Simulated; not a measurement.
# Li2Nb2O6, PBE: a self-consistent calculation at fixed positions

Program: an electronic-structure code (development build), plane waves with its own PAW datasets. The cell matches entry 2101182 of the Crystallography Open Database, at 1.040 times its volume per atom.

## Input

Lengths are in Å, energies in eV and positions fractional. Keys for the starting density, mixing and convergence are left out.

```yaml
crystal:
  lattice:
    - [5.341091, 0.0, 0.0]
    - [-2.670546, 4.625521, 0.0]
    - [0.0, -3.083677, 4.680666]
  atoms:
    - { symbol: Li, position: [0.2762, 0.5524, 0.8286] }
    - { symbol: Li, position: [0.7762, 0.5524, 0.3286] }
    - { symbol: Nb, position: [0.0093, 0.0186, 0.0279] }
    - { symbol: Nb, position: [0.5093, 0.0186, 0.5279] }
    - { symbol: O, position: [0.1402, 0.4963, 0.2499] }
    - { symbol: O, position: [0.7536, 0.8938, 0.2499] }
    - { symbol: O, position: [0.3561, 0.1097, 0.2499] }
    - { symbol: O, position: [0.2536, 0.1097, 0.7499] }
    - { symbol: O, position: [0.8561, 0.4963, 0.7499] }
    - { symbol: O, position: [0.6402, 0.8938, 0.7499] }
kpoints:
  mp_grid: { grid: [4, 5, 4], shift: [0.0, 0.5, 0.0] }
magnetization:
  spin_polarized: false
scf:
  occupations: { method: fermi_dirac }
  lower_state_search: "off"
hamiltonian:
  pseudopotentials: { kind: paw }
  xc: pbe
basis:
  ecutwfc: 420
```

## Result

- Free energy: -12929.1345 eV per cell, -1292.9135 eV per atom (its zero depends on the PAW datasets)
- Energy extrapolated to zero smearing: -12929.1345 eV per cell
- Valence electrons: 68
- k-points at the start of the run: 42
- Spin: not polarised

Electrons near each atom are the smooth valence density's integral over a sphere (radii in Å: Li 1.40, Nb 1.40, O 0.95). The spheres may overlap, only waves up to 11 Å⁻¹ are summed, and the values aren't ionic charges.

| Atom | Electrons |
|---|---|
| Li 1 | 2.80 |
| Li 2 | 2.80 |
| Nb 3 | 11.87 |
| Nb 4 | 11.87 |
| O 5 | 5.73 |
| O 6 | 5.74 |
| O 7 | 5.74 |
| O 8 | 5.74 |
| O 9 | 5.73 |
| O 10 | 5.74 |

Long-wave Fourier components of the smooth valence density, as its integral over the cell times exp(-iG·r), in electrons:

| h k l | d, Å | Re | Im |
|---|---|---|---|
| 0 1 0 | 3.863 | 18.1 | -1.04 |
| 1 0 -1 | 3.863 | 18.1 | 1.04 |
| 1 -1 1 | 3.863 | 18.1 | -1.04 |
| 0 1 -2 | 2.796 | 9.84 | 5.43 |
| 1 0 1 | 2.796 | 9.84 | -5.43 |
| 1 -1 -1 | 2.796 | 9.84 | 5.43 |
| 1 -2 1 | 2.671 | 3.83 | 0.00 |
| 1 1 -1 | 2.671 | 3.83 | 0.00 |
| 2 -1 0 | 2.671 | 3.83 | 0.00 |
| 0 0 2 | 2.340 | -14.7 | -0.70 |
| 1 1 0 | 2.320 | -16.2 | -0.04 |
| 1 -2 0 | 2.320 | 16.2 | -0.04 |
| 1 1 -2 | 2.320 | 16.2 | -0.04 |
| 1 -2 2 | 2.320 | -16.2 | -0.04 |

This state isn't known to be the ground state.
